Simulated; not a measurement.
# Na2I2O6, r2SCAN: a self-consistent calculation at fixed positions

Program: an electronic-structure code (development build), plane waves with its own PAW datasets. The cell is a slab in vacuum. It was generated, and needn't be a real material.

## Input

Lengths are in Å, energies in eV and positions fractional. Keys for the starting density, mixing and convergence are left out.

```yaml
crystal:
  lattice:
    - [9.584891, 0.0, 0.0]
    - [0.890603, 4.608017, 0.0]
    - [0.0, 0.0, 15.187563]
  atoms:
    - { symbol: Na, position: [0.550735, 0.748338, 0.199166] }
    - { symbol: Na, position: [0.244823, 0.880445, 0.048613] }
    - { symbol: I, position: [0.970304, 0.528877, 0.067668] }
    - { symbol: I, position: [0.246616, 0.430707, 0.243942] }
    - { symbol: O, position: [0.980879, 0.913807, 0.051465] }
    - { symbol: O, position: [0.306176, 0.754423, 0.198445] }
    - { symbol: O, position: [0.057901, 0.541834, 0.246711] }
    - { symbol: O, position: [0.550181, 0.218509, 0.248168] }
    - { symbol: O, position: [0.162357, 0.386711, 0.062853] }
    - { symbol: O, position: [0.670793, 0.70708, 0.062287] }
kpoints:
  mp_grid: { grid: [2, 4, 1], shift: [0.5, 0.0, 0.0] }
magnetization:
  spin_polarized: false
scf:
  occupations: { method: fermi_dirac }
  lower_state_search: "off"
hamiltonian:
  pseudopotentials: { kind: paw }
  xc: r2scan
basis:
  ecutwfc: 500
```

## Result

- Free energy: -21428.7211 eV per cell, -2142.8721 eV per atom (its zero depends on the PAW datasets)
- Energy extrapolated to zero smearing: -21428.4976 eV per cell
- Valence electrons: 88
- k-points at the start of the run: 4
- Spin: not polarised

Electrons near each atom are the smooth valence density's integral over a sphere (radii in Å: Na 1.40, I 1.40, O 0.95). The spheres may overlap, only waves up to 11 Å⁻¹ are summed, and the values aren't ionic charges.

| Atom | Electrons |
|---|---|
| Na 1 | 8.29 |
| Na 2 | 8.22 |
| I 3 | 15.43 |
| I 4 | 15.57 |
| O 5 | 5.66 |
| O 6 | 5.69 |
| O 7 | 5.67 |
| O 8 | 5.31 |
| O 9 | 5.70 |
| O 10 | 5.27 |

Long-wave Fourier components of the smooth valence density, as its integral over the cell times exp(-iG·r), in electrons:

| h k l | d, Å | Re | Im |
|---|---|---|---|
| 0 0 1 | 15.188 | 45.6 | -58.4 |
| 1 0 0 | 9.411 | 11.9 | -23.2 |
| 1 0 1 | 8.000 | -2.69 | -4.88 |
| 1 0 -1 | 8.000 | 35.9 | -7.03 |
| 0 0 2 | 7.594 | -8.47 | -38.0 |
| 1 0 2 | 5.910 | 16.5 | 4.03 |
| 1 0 -2 | 5.910 | 26.7 | 21.2 |
| 0 0 3 | 5.062 | 2.96 | -1.80 |
| 2 0 0 | 4.705 | 1.87 | -12.4 |
| 0 1 0 | 4.608 | -23.8 | 15.5 |
| 2 0 1 | 4.495 | -5.75 | -3.99 |
| 2 0 -1 | 4.495 | 13.4 | -4.45 |
| 1 1 0 | 4.489 | -18.7 | 6.63 |
| 1 0 3 | 4.458 | 25.3 | -21.4 |

This state isn't known to be the ground state.
